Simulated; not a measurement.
# Ba2Co2S4, LDA: a self-consistent calculation at fixed positions

Program: an electronic-structure code (development build), plane waves with its own PAW datasets. The cell is strained, with displaced atoms. It was generated, and needn't be a real material.

## Input

Lengths are in Å, energies in eV and positions fractional. Keys for the starting density, mixing and convergence are left out.

```yaml
crystal:
  lattice:
    - [4.608843, 0.012358, -0.004796]
    - [0.024151, 8.589102, 0.292734]
    - [-0.039361, 0.149595, 4.48608]
  atoms:
    - { symbol: Ba, position: [0.743056, 0.200426, 0.703169] }
    - { symbol: Ba, position: [0.252665, 0.779661, 0.274146] }
    - { symbol: Co, position: [0.763085, 0.571748, 0.770608] }
    - { symbol: Co, position: [0.255812, 0.384847, 0.247196] }
    - { symbol: S, position: [0.732256, 0.872411, 0.726879] }
    - { symbol: S, position: [0.225969, 0.152977, 0.299474] }
    - { symbol: S, position: [0.719853, 0.525848, 0.218759] }
    - { symbol: S, position: [0.267673, 0.470195, 0.701133] }
kpoints:
  mp_grid: { grid: [4, 2, 4], shift: [0.5, 0.5, 0.0] }
magnetization:
  spin_polarized: false
scf:
  occupations: { method: fermi_dirac, width: 0.0107 }
  lower_state_search: "off"
hamiltonian:
  pseudopotentials: { kind: paw }
  xc: lda
basis:
  ecutwfc: 420
```

## Result

- Free energy: -25170.7774 eV per cell, -3146.3472 eV per atom (its zero depends on the PAW datasets)
- Energy extrapolated to zero smearing: -25170.7751 eV per cell
- Valence electrons: 78
- k-points at the start of the run: 16
- Spin: not polarised

Electrons near each atom are the smooth valence density's integral over a sphere (radii in Å: Ba 1.40, Co 1.39, S 1.32). The spheres may overlap, only waves up to 11 Å⁻¹ are summed, and the values aren't ionic charges.

| Atom | Electrons |
|---|---|
| Ba 1 | 7.43 |
| Ba 2 | 7.36 |
| Co 3 | 16.78 |
| Co 4 | 17.02 |
| S 5 | 5.25 |
| S 6 | 5.54 |
| S 7 | 5.48 |
| S 8 | 5.37 |

Long-wave Fourier components of the smooth valence density, as its integral over the cell times exp(-iG·r), in electrons:

| h k l | d, Å | Re | Im |
|---|---|---|---|
| 0 1 0 | 8.575 | -26.4 | -4.10 |
| 1 0 0 | 4.609 | -0.81 | 0.02 |
| 0 0 1 | 4.478 | -2.85 | -0.19 |
| 0 2 0 | 4.287 | 6.93 | 2.28 |
| 0 1 1 | 4.084 | -13.3 | 1.52 |
| 1 1 0 | 4.070 | -12.2 | -0.78 |
| 1 -1 0 | 4.049 | 13.1 | -1.08 |
| 0 1 -1 | 3.864 | 7.17 | 2.94 |
| 1 0 -1 | 3.228 | 33.7 | 1.97 |
| 0 2 1 | 3.207 | 21.6 | 6.97 |
| 1 0 1 | 3.196 | -33.3 | 3.79 |
| 1 2 0 | 3.149 | 22.5 | 5.87 |
| 1 -2 0 | 3.129 | -22.7 | 9.64 |
| 1 -1 -1 | 3.066 | -10.1 | 2.03 |

This state isn't known to be the ground state.
